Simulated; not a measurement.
# ErC, PBE: a self-consistent calculation at fixed positions

Program: an electronic-structure code (development build), plane waves with its own PAW datasets. The cell is a known structure type with other elements put in, at an estimated volume. It was generated, and needn't be a real material.

## Input

Lengths are in Å, energies in eV and positions fractional. Keys for the starting density, mixing and convergence are left out.

```yaml
crystal:
  lattice:
    - [3.217535, 0.0, 0.0]
    - [0.0, 3.217535, 0.0]
    - [0.0, 0.0, 3.217535]
  atoms:
    - { symbol: Er, position: [0.5, 0.5, 0.5] }
    - { symbol: C, position: [0.0, 0.0, 0.0] }
kpoints:
  mp_grid: { grid: [6, 6, 6], shift: [0.5, 0.5, 0.5] }
magnetization:
  spin_polarized: false
scf:
  occupations: { method: fermi_dirac }
  lower_state_search: "off"
hamiltonian:
  pseudopotentials: { kind: paw }
  xc: pbe
basis:
  ecutwfc: 420
```

## Result

- Free energy: -12335.7207 eV per cell, -6167.8603 eV per atom (its zero depends on the PAW datasets)
- Energy extrapolated to zero smearing: -12335.4798 eV per cell
- Valence electrons: 26
- k-points at the start of the run: 10
- Spin: not polarised

Electrons near each atom are the smooth valence density's integral over a sphere (radii in Å: Er 1.40, C 1.06). The spheres may overlap, only waves up to 11 Å⁻¹ are summed, and the values aren't ionic charges.

| Atom | Electrons |
|---|---|
| Er 1 | 20.01 |
| C 2 | 3.35 |

Long-wave Fourier components of the smooth valence density, as its integral over the cell times exp(-iG·r), in electrons:

| h k l | d, Å | Re | Im |
|---|---|---|---|
| 0 0 1 | 3.217 | -12.6 | 0.00 |
| 0 1 0 | 3.217 | -12.6 | 0.00 |
| 1 0 0 | 3.217 | -12.6 | 0.00 |
| 0 1 1 | 2.275 | 13.2 | 0.00 |
| 0 1 -1 | 2.275 | 13.2 | 0.00 |
| 1 0 1 | 2.275 | 13.2 | 0.00 |
| 1 0 -1 | 2.275 | 13.2 | 0.00 |
| 1 1 0 | 2.275 | 13.2 | 0.00 |
| 1 -1 0 | 2.275 | 13.2 | 0.00 |
| 1 1 1 | 1.858 | -8.60 | 0.00 |
| 1 1 -1 | 1.858 | -8.60 | 0.00 |
| 1 -1 1 | 1.858 | -8.60 | 0.00 |
| 1 -1 -1 | 1.858 | -8.60 | 0.00 |
| 0 0 2 | 1.609 | 8.05 | 0.00 |

This state isn't known to be the ground state.
